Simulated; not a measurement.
# K2Nd2, a composed functional: a self-consistent calculation at fixed positions

Program: an electronic-structure code (development build), plane waves with its own PAW datasets. The cell is a known structure type with other elements put in, at an estimated volume. It was generated, and needn't be a real material.

## Input

Lengths are in Å, energies in eV and positions fractional. Keys for the starting density, mixing and convergence are left out.

```yaml
crystal:
  lattice:
    - [5.06454679, 0.0, 0.0]
    - [2.5322734, -6.17172227, 0.0]
    - [0.0, 0.0, -4.69111403]
  atoms:
    - { symbol: K, position: [0.422, 0.156, 0.75] }
    - { symbol: K, position: [0.578, 0.844, 0.25] }
    - { symbol: Nd, position: [0.132, 0.736, 0.75] }
    - { symbol: Nd, position: [0.868, 0.264, 0.25] }
kpoints:
  mp_grid: { grid: [4, 3, 4], shift: [0.5, 0.0, 0.0] }
magnetization:
  spin_polarized: false
scf:
  occupations: { method: fermi_dirac, width: 0.0669 }
  lower_state_search: "off"
hamiltonian:
  pseudopotentials: { kind: paw }
  xc: { exchange: { rpbe: 0.74, pbe: 0.26 }, correlation: pbe }
basis:
  ecutwfc: 420
```

## Result

- Free energy: -17750.4611 eV per cell, -4437.6153 eV per atom (its zero depends on the PAW datasets)
- Energy extrapolated to zero smearing: -17750.0587 eV per cell
- Valence electrons: 46
- k-points at the start of the run: 18
- Spin: not polarised

Electrons near each atom are the smooth valence density's integral over a sphere (radii in Å: K 1.40, Nd 1.40). The spheres may overlap, only waves up to 11 Å⁻¹ are summed, and the values aren't ionic charges.

| Atom | Electrons |
|---|---|
| K 1 | 7.98 |
| K 2 | 7.98 |
| Nd 3 | 11.51 |
| Nd 4 | 11.51 |

Long-wave Fourier components of the smooth valence density, as its integral over the cell times exp(-iG·r), in electrons:

| h k l | d, Å | Re | Im |
|---|---|---|---|
| 0 1 0 | 6.172 | 6.39 | 0.00 |
| 1 0 0 | 4.686 | 1.46 | 0.00 |
| 1 1 0 | 4.686 | 1.46 | 0.00 |
| 0 1 1 | 3.735 | -6.58 | 0.00 |
| 0 1 -1 | 3.735 | 6.58 | 0.00 |
| 1 0 1 | 3.315 | 15.7 | 0.00 |
| 1 0 -1 | 3.315 | -15.7 | 0.00 |
| 1 1 1 | 3.315 | -15.7 | 0.00 |
| 1 1 -1 | 3.315 | 15.7 | 0.00 |
| 1 2 0 | 3.193 | -12.1 | 0.00 |
| 1 -1 0 | 3.193 | -12.1 | 0.00 |
| 0 2 0 | 3.086 | -17.1 | 0.00 |
| 1 2 1 | 2.640 | -15.5 | 0.00 |
| 1 2 -1 | 2.640 | 15.5 | 0.00 |

This state isn't known to be the ground state.
